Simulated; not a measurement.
# YAl6Sn6, a composed functional: a self-consistent calculation at fixed positions

Program: an electronic-structure code (development build), plane waves with its own PAW datasets. The cell is a known structure type with other elements put in, at an estimated volume. It was generated, and needn't be a real material.

## Input

Lengths are in Å, energies in eV and positions fractional. Keys for the starting density, mixing and convergence are left out.

```yaml
crystal:
  lattice:
    - [2.824391, 4.891986, 0.0]
    - [-2.824391, 4.891986, 0.0]
    - [0.0, 0.0, 9.333391]
  atoms:
    - { symbol: "Y", position: [0.0, 0.0, 0.5] }
    - { symbol: Al, position: [0.5, 0.5, 0.25074] }
    - { symbol: Al, position: [0.5, 0.0, 0.25074] }
    - { symbol: Al, position: [0.0, 0.5, 0.25074] }
    - { symbol: Al, position: [0.0, 0.5, 0.74926] }
    - { symbol: Al, position: [0.5, 0.0, 0.74926] }
    - { symbol: Al, position: [0.5, 0.5, 0.74926] }
    - { symbol: Sn, position: [0.0, 0.0, 0.17046] }
    - { symbol: Sn, position: [0.0, 0.0, 0.82954] }
    - { symbol: Sn, position: [0.6667, 0.6666, 0.0] }
    - { symbol: Sn, position: [0.3334, 0.3333, 0.0] }
    - { symbol: Sn, position: [0.6667, 0.6666, 0.5] }
    - { symbol: Sn, position: [0.3334, 0.3333, 0.5] }
kpoints:
  mp_grid: { grid: [4, 4, 2], shift: [0.0, 0.0, 0.0] }
magnetization:
  spin_polarized: false
scf:
  occupations: { method: fermi_dirac }
  lower_state_search: "off"
hamiltonian:
  pseudopotentials: { kind: paw }
  xc:
    exchange: { pbe: { weight: 1.0, kappa: 1.153, mu: 0.2042 } }
    correlation: pbe
basis:
  ecutwfc: 420
```

## Result

- Free energy: -43156.5177 eV per cell, -3319.7321 eV per atom (its zero depends on the PAW datasets)
- Energy extrapolated to zero smearing: -43156.4110 eV per cell
- Valence electrons: 113
- k-points at the start of the run: 14
- Spin: not polarised

Electrons near each atom are the smooth valence density's integral over a sphere (radii in Å: Y 1.40, Al 1.40, Sn 1.40). The spheres may overlap, only waves up to 11 Å⁻¹ are summed, and the values aren't ionic charges.

| Atom | Electrons |
|---|---|
| Y 1 | 8.92 |
| Al 2 | 2.17 |
| Al 3 | 2.17 |
| Al 4 | 2.17 |
| Al 5 | 2.17 |
| Al 6 | 2.17 |
| Al 7 | 2.17 |
| Sn 8 | 12.34 |
| Sn 9 | 12.34 |
| Sn 10 | 12.34 |
| Sn 11 | 12.34 |
| Sn 12 | 12.46 |
| Sn 13 | 12.46 |

Long-wave Fourier components of the smooth valence density, as its integral over the cell times exp(-iG·r), in electrons:

| h k l | d, Å | Re | Im |
|---|---|---|---|
| 0 0 1 | 9.333 | 2.45 | 0.00 |
| 0 1 0 | 4.892 | 4.71 | -0.01 |
| 1 0 0 | 4.892 | 4.71 | 0.01 |
| 1 1 0 | 4.892 | 4.72 | 0.00 |
| 0 0 2 | 4.667 | 30.2 | 0.00 |
| 0 1 1 | 4.333 | 2.76 | 0.00 |
| 0 1 -1 | 4.333 | 2.76 | 0.00 |
| 1 0 1 | 4.333 | 2.76 | 0.00 |
| 1 0 -1 | 4.333 | 2.76 | 0.00 |
| 1 1 1 | 4.333 | 2.76 | 0.00 |
| 1 1 -1 | 4.333 | 2.76 | 0.00 |
| 0 1 2 | 3.377 | -20.1 | -0.01 |
| 0 1 -2 | 3.377 | -20.1 | -0.01 |
| 1 0 2 | 3.377 | -20.1 | 0.01 |

This state isn't known to be the ground state.
